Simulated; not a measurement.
# YbNi5, PBE: a self-consistent calculation at fixed positions

Program: an electronic-structure code (development build), plane waves with its own PAW datasets. The cell is a known structure type with other elements put in, then strained and with its atoms displaced. It was generated, and needn't be a real material.

## Input

Lengths are in Å, energies in eV and positions fractional. Keys for the starting density, mixing and convergence are left out.

```yaml
crystal:
  lattice:
    - [2.368086, 4.18572, 0.03957]
    - [-2.293152, 4.142457, -0.013479]
    - [0.043662, 0.012398, 3.898377]
  atoms:
    - { symbol: Yb, position: [0.03084, 0.964816, 0.957185] }
    - { symbol: Ni, position: [0.324346, 0.300601, 0.036765] }
    - { symbol: Ni, position: [0.671338, 0.651045, 0.038293] }
    - { symbol: Ni, position: [0.528834, 0.494109, 0.488456] }
    - { symbol: Ni, position: [0.488791, 0.009519, 0.48452] }
    - { symbol: Ni, position: [0.993354, 0.482469, 0.488227] }
kpoints:
  mp_grid: { grid: [5, 5, 5], shift: [0.0, 0.5, 0.0] }
magnetization:
  spin_polarized: false
scf:
  occupations: { method: fermi_dirac }
  lower_state_search: "off"
hamiltonian:
  pseudopotentials: { kind: paw }
  xc: pbe
basis:
  ecutwfc: 420
```

## Result

- Free energy: -42993.7173 eV per cell, -7165.6195 eV per atom (its zero depends on the PAW datasets)
- Energy extrapolated to zero smearing: -42993.5050 eV per cell
- Valence electrons: 114
- k-points at the start of the run: 63
- Spin: not polarised

Electrons near each atom are the smooth valence density's integral over a sphere (radii in Å: Yb 1.40, Ni 1.38). The spheres may overlap, only waves up to 11 Å⁻¹ are summed, and the values aren't ionic charges.

| Atom | Electrons |
|---|---|
| Yb 1 | 22.23 |
| Ni 2 | 18.20 |
| Ni 3 | 18.24 |
| Ni 4 | 18.13 |
| Ni 5 | 18.25 |
| Ni 6 | 18.23 |

Long-wave Fourier components of the smooth valence density, as its integral over the cell times exp(-iG·r), in electrons:

| h k l | d, Å | Re | Im |
|---|---|---|---|
| 1 1 0 | 4.163 | -13.8 | -7.16 |
| 1 0 0 | 4.098 | -10.5 | -1.56 |
| 0 1 0 | 4.035 | -10.3 | -1.08 |
| 0 0 1 | 3.898 | 2.34 | -5.77 |
| 1 0 1 | 2.857 | 17.1 | 3.13 |
| 1 1 1 | 2.854 | 12.6 | 11.1 |
| 1 1 -1 | 2.837 | 14.8 | -7.05 |
| 0 1 -1 | 2.827 | 18.0 | -3.27 |
| 1 0 -1 | 2.793 | 14.9 | -13.3 |
| 0 1 1 | 2.780 | 14.9 | 11.7 |
| 2 1 0 | 2.404 | 26.0 | 4.42 |
| 1 2 0 | 2.366 | 23.5 | 15.7 |
| 1 -1 0 | 2.330 | 23.8 | -12.0 |
| 2 2 0 | 2.082 | 37.1 | -1.23 |

This state isn't known to be the ground state.
